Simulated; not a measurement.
# MgN2Co2, LDA: a self-consistent calculation at fixed positions

Program: an electronic-structure code (development build), plane waves with its own PAW datasets. The cell is a known structure type with other elements put in, at an estimated volume. It was generated, and needn't be a real material.

## Input

Lengths are in Å, energies in eV and positions fractional. Keys for the starting density, mixing and convergence are left out.

```yaml
crystal:
  lattice:
    - [1.521883, 2.635973, 0.0]
    - [-1.521883, 2.635973, 0.0]
    - [0.0, 0.0, 5.240307]
  atoms:
    - { symbol: Mg, position: [0.0, 0.0, 0.0] }
    - { symbol: "N", position: [0.33333, 0.33334, 0.2759] }
    - { symbol: "N", position: [0.66667, 0.66666, 0.7241] }
    - { symbol: Co, position: [0.33333, 0.33334, 0.622] }
    - { symbol: Co, position: [0.66667, 0.66666, 0.378] }
kpoints:
  mp_grid: { grid: [7, 7, 4], shift: [0.0, 0.0, 0.5] }
magnetization:
  spin_polarized: false
scf:
  occupations: { method: fermi_dirac }
  lower_state_search: "off"
hamiltonian:
  pseudopotentials: { kind: paw }
  xc: lda
basis:
  ecutwfc: 420
```

## Result

- Free energy: -12775.2620 eV per cell, -2555.0524 eV per atom (its zero depends on the PAW datasets)
- Energy extrapolated to zero smearing: -12775.2060 eV per cell
- Valence electrons: 54
- k-points at the start of the run: 24
- Spin: not polarised

Electrons near each atom are the smooth valence density's integral over a sphere (radii in Å: Mg 1.40, N 1.02, Co 1.39). The spheres may overlap, only waves up to 11 Å⁻¹ are summed, and the values aren't ionic charges.

| Atom | Electrons |
|---|---|
| Mg 1 | 9.56 |
| N 2 | 5.22 |
| N 3 | 5.22 |
| Co 4 | 18.99 |
| Co 5 | 18.99 |

Long-wave Fourier components of the smooth valence density, as its integral over the cell times exp(-iG·r), in electrons:

| h k l | d, Å | Re | Im |
|---|---|---|---|
| 0 0 1 | 5.240 | -14.7 | 0.00 |
| 0 1 0 | 2.636 | -8.07 | 0.00 |
| 1 1 0 | 2.636 | -8.07 | 0.00 |
| 1 0 0 | 2.636 | -8.07 | 0.00 |
| 0 0 2 | 2.620 | 1.86 | 0.00 |
| 0 1 1 | 2.355 | 23.2 | 0.00 |
| 0 1 -1 | 2.355 | 5.95 | 0.00 |
| 1 1 1 | 2.355 | 5.95 | 0.00 |
| 1 1 -1 | 2.355 | 23.2 | 0.00 |
| 1 0 1 | 2.355 | 23.2 | 0.00 |
| 1 0 -1 | 2.355 | 5.95 | 0.00 |
| 0 1 2 | 1.858 | -7.76 | 0.00 |
| 0 1 -2 | 1.858 | 21.4 | 0.00 |
| 1 1 2 | 1.858 | 21.4 | 0.00 |

This state isn't known to be the ground state.
